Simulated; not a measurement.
# In2Br6, PBE: a self-consistent calculation at fixed positions

Program: an electronic-structure code (development build), plane waves with its own PAW datasets. The cell is strained, with displaced atoms. It was generated, and needn't be a real material.

## Input

Lengths are in Å, energies in eV and positions fractional. Keys for the starting density, mixing and convergence are left out.

```yaml
crystal:
  lattice:
    - [6.406026, -0.076873, -0.133244]
    - [3.270338, -5.643979, -0.01794]
    - [2.20621, 0.027492, -6.418849]
  atoms:
    - { symbol: In, position: [0.16962, 0.667232, 0.999008] }
    - { symbol: In, position: [0.828311, 0.33858, 0.005554] }
    - { symbol: Br, position: [0.23913, 0.993327, 0.756077] }
    - { symbol: Br, position: [0.760083, 0.000415, 0.246171] }
    - { symbol: Br, position: [0.93085, 0.643371, 0.757129] }
    - { symbol: Br, position: [0.426165, 0.645908, 0.232664] }
    - { symbol: Br, position: [0.07751, 0.339266, 0.239739] }
    - { symbol: Br, position: [0.57339, 0.351342, 0.760086] }
kpoints:
  mp_grid: { grid: [4, 3, 3], shift: [0.5, 0.5, 0.5] }
magnetization:
  spin_polarized: false
scf:
  occupations: { method: fermi_dirac }
  lower_state_search: "off"
hamiltonian:
  pseudopotentials: { kind: paw }
  xc: pbe
basis:
  ecutwfc: 420
```

## Result

- Free energy: -27900.4849 eV per cell, -3487.5606 eV per atom (its zero depends on the PAW datasets)
- Energy extrapolated to zero smearing: -27900.4849 eV per cell
- Valence electrons: 68
- k-points at the start of the run: 18
- Spin: not polarised

Electrons near each atom are the smooth valence density's integral over a sphere (radii in Å: In 1.40, Br 1.40). The spheres may overlap, only waves up to 11 Å⁻¹ are summed, and the values aren't ionic charges.

| Atom | Electrons |
|---|---|
| In 1 | 11.53 |
| In 2 | 11.55 |
| Br 3 | 6.13 |
| Br 4 | 6.12 |
| Br 5 | 6.13 |
| Br 6 | 6.19 |
| Br 7 | 6.12 |
| Br 8 | 6.15 |

Long-wave Fourier components of the smooth valence density, as the integral over the cell of the density times exp(-iG·r), in electrons:

| h k l | d, Å | Re | Im |
|---|---|---|---|
| 0 0 1 | 6.371 | 24.2 | -0.26 |
| 0 1 0 | 5.604 | -12.8 | 0.00 |
| 1 1 0 | 5.362 | 11.7 | -0.27 |
| 1 0 0 | 5.237 | 10.6 | -0.18 |
| 1 1 1 | 4.885 | 11.0 | -0.41 |
| 1 0 1 | 4.845 | 10.8 | -0.21 |
| 0 1 -1 | 4.245 | -9.37 | 0.47 |
| 0 1 1 | 4.171 | -10.7 | 0.04 |
| 1 1 -1 | 3.606 | 8.65 | -0.19 |
| 1 0 -1 | 3.544 | 6.70 | -0.09 |
| 1 2 0 | 3.215 | -15.5 | 0.55 |
| 1 0 2 | 3.194 | 7.15 | 0.10 |
| 1 1 2 | 3.189 | 6.39 | -0.40 |
| 0 0 2 | 3.185 | -3.10 | -0.77 |

This state isn't known to be the ground state.
